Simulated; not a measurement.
# Sn2As3CZn2, r2SCAN: a self-consistent calculation at fixed positions

Program: an electronic-structure code (development build), plane waves with its own PAW datasets. The cell is a crystal's, with a point defect. It was generated, and needn't be a real material.

## Input

Lengths are in Å, energies in eV and positions fractional. Keys for the starting density, mixing and convergence are left out.

```yaml
crystal:
  lattice:
    - [-0.015167, 5.584956, 0.009051]
    - [5.653241, -0.015167, 0.001209]
    - [2.817827, 2.775843, -5.616015]
  atoms:
    - { symbol: Sn, position: [0.518115, 0.491427, 0.96958] }
    - { symbol: Sn, position: [0.245748, 0.729457, 0.533076] }
    - { symbol: As, position: [0.334742, 0.354045, 0.759415] }
    - { symbol: C, position: [0.63711, 0.115394, 0.249309] }
    - { symbol: As, position: [0.887875, 0.886824, 0.745359] }
    - { symbol: As, position: [0.088999, 0.610374, 0.267786] }
    - { symbol: Zn, position: [0.029988, 0.02117, 0.01866] }
    - { symbol: Zn, position: [0.762419, 0.267942, 0.4921] }
kpoints:
  mp_grid: { grid: [4, 4, 3], shift: [0.0, 0.5, 0.0] }
magnetization:
  spin_polarized: false
scf:
  occupations: { method: fermi_dirac }
  lower_state_search: "off"
hamiltonian:
  pseudopotentials: { kind: paw }
  xc: r2scan
basis:
  ecutwfc: 500
```

## Result

- Free energy: -33568.9990 eV per cell, -4196.1249 eV per atom (its zero depends on the PAW datasets)
- Energy extrapolated to zero smearing: -33568.9468 eV per cell
- Valence electrons: 101
- k-points at the start of the run: 24
- Spin: not polarised

Electrons near each atom are the smooth valence density's integral over a sphere (radii in Å: Sn 1.40, As 1.40, C 1.06, Zn 1.40). The spheres may overlap, only waves up to 11 Å⁻¹ are summed, and the values aren't ionic charges.

| Atom | Electrons |
|---|---|
| Sn 1 | 12.33 |
| Sn 2 | 12.55 |
| As 3 | 14.76 |
| C 4 | 3.24 |
| As 5 | 14.34 |
| As 6 | 14.33 |
| Zn 7 | 11.60 |
| Zn 8 | 11.44 |

Long-wave Fourier components of the smooth valence density, as its integral over the cell times exp(-iG·r), in electrons:

| h k l | d, Å | Re | Im |
|---|---|---|---|
| 0 0 1 | 5.621 | -1.08 | 12.5 |
| 0 1 0 | 5.051 | -8.83 | 2.94 |
| 0 1 1 | 5.050 | 7.06 | 1.41 |
| 1 0 0 | 5.008 | 12.1 | -8.41 |
| 1 0 1 | 4.995 | -2.85 | -8.80 |
| 1 -1 0 | 3.984 | 8.76 | -1.33 |
| 1 1 1 | 3.962 | -9.23 | -0.83 |
| 1 -1 -1 | 3.253 | 38.0 | -35.7 |
| 1 -1 1 | 3.247 | 33.5 | 31.2 |
| 1 1 0 | 3.243 | 28.5 | 29.3 |
| 1 1 2 | 3.235 | 35.4 | -38.8 |
| 0 1 -1 | 3.124 | -1.68 | -7.49 |
| 0 1 2 | 3.123 | 7.01 | -13.6 |
| 1 0 -1 | 3.116 | -2.58 | 5.90 |

This state isn't known to be the ground state.
